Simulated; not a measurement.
# Cd2Sc2CaLi, r2SCAN: a self-consistent calculation at fixed positions

Program: an electronic-structure code (development build), plane waves with its own PAW datasets. The cell is a crystal's, with a point defect. It was generated, and needn't be a real material.

## Input

Lengths are in Å, energies in eV and positions fractional. Keys for the starting density, mixing and convergence are left out.

```yaml
crystal:
  lattice:
    - [2.278294, 3.952101, -0.011597]
    - [-2.283996, 3.955393, 0.000725]
    - [-0.020136, -0.010257, 7.469242]
  atoms:
    - { symbol: Cd, position: [0.333052, 0.319717, 0.643641] }
    - { symbol: Cd, position: [0.686643, 0.661078, 0.422091] }
    - { symbol: Sc, position: [0.356961, 0.258232, 0.232478] }
    - { symbol: Sc, position: [0.71066, 0.627095, 0.786582] }
    - { symbol: Ca, position: [0.999558, 0.029956, 0.002459] }
    - { symbol: Li, position: [0.105277, 0.002286, 0.563736] }
kpoints:
  mp_grid: { grid: [5, 5, 3], shift: [0.0, 0.0, 0.5] }
magnetization:
  spin_polarized: false
scf:
  occupations: { method: fermi_dirac, width: 0.0104 }
  lower_state_search: "off"
hamiltonian:
  pseudopotentials: { kind: paw }
  xc: r2scan
basis:
  ecutwfc: 500
```

## Result

- Free energy: -22842.2425 eV per cell, -3807.0404 eV per atom (its zero depends on the PAW datasets)
- Energy extrapolated to zero smearing: -22842.2412 eV per cell
- Valence electrons: 75
- k-points at the start of the run: 38
- Spin: not polarised

Electrons near each atom are the smooth valence density's integral over a sphere (radii in Å: Cd 1.40, Sc 1.40, Ca 1.40, Li 1.40). The spheres may overlap, only waves up to 11 Å⁻¹ are summed, and the values aren't ionic charges.

| Atom | Electrons |
|---|---|
| Cd 1 | 18.98 |
| Cd 2 | 18.92 |
| Sc 3 | 9.40 |
| Sc 4 | 9.57 |
| Ca 5 | 8.54 |
| Li 6 | 3.14 |

Long-wave Fourier components of the smooth valence density, as its integral over the cell times exp(-iG·r), in electrons:

| h k l | d, Å | Re | Im |
|---|---|---|---|
| 0 0 1 | 7.469 | -18.3 | 6.62 |
| 0 1 0 | 3.954 | -11.8 | -4.30 |
| 1 1 0 | 3.954 | -19.4 | -4.11 |
| 1 0 0 | 3.949 | -12.0 | 0.95 |
| 0 0 2 | 3.735 | -0.87 | -2.27 |
| 1 0 -1 | 3.500 | 8.54 | -2.08 |
| 0 1 1 | 3.499 | 18.4 | -8.47 |
| 1 1 -1 | 3.498 | 20.2 | 2.87 |
| 1 1 1 | 3.490 | 11.7 | 1.90 |
| 0 1 -1 | 3.490 | 9.20 | 1.45 |
| 1 0 1 | 3.482 | 18.3 | -1.84 |
| 1 0 -2 | 2.722 | 33.7 | 6.55 |
| 0 1 2 | 2.720 | -15.2 | 6.10 |
| 1 1 -2 | 2.719 | -10.1 | -8.52 |

This state isn't known to be the ground state.
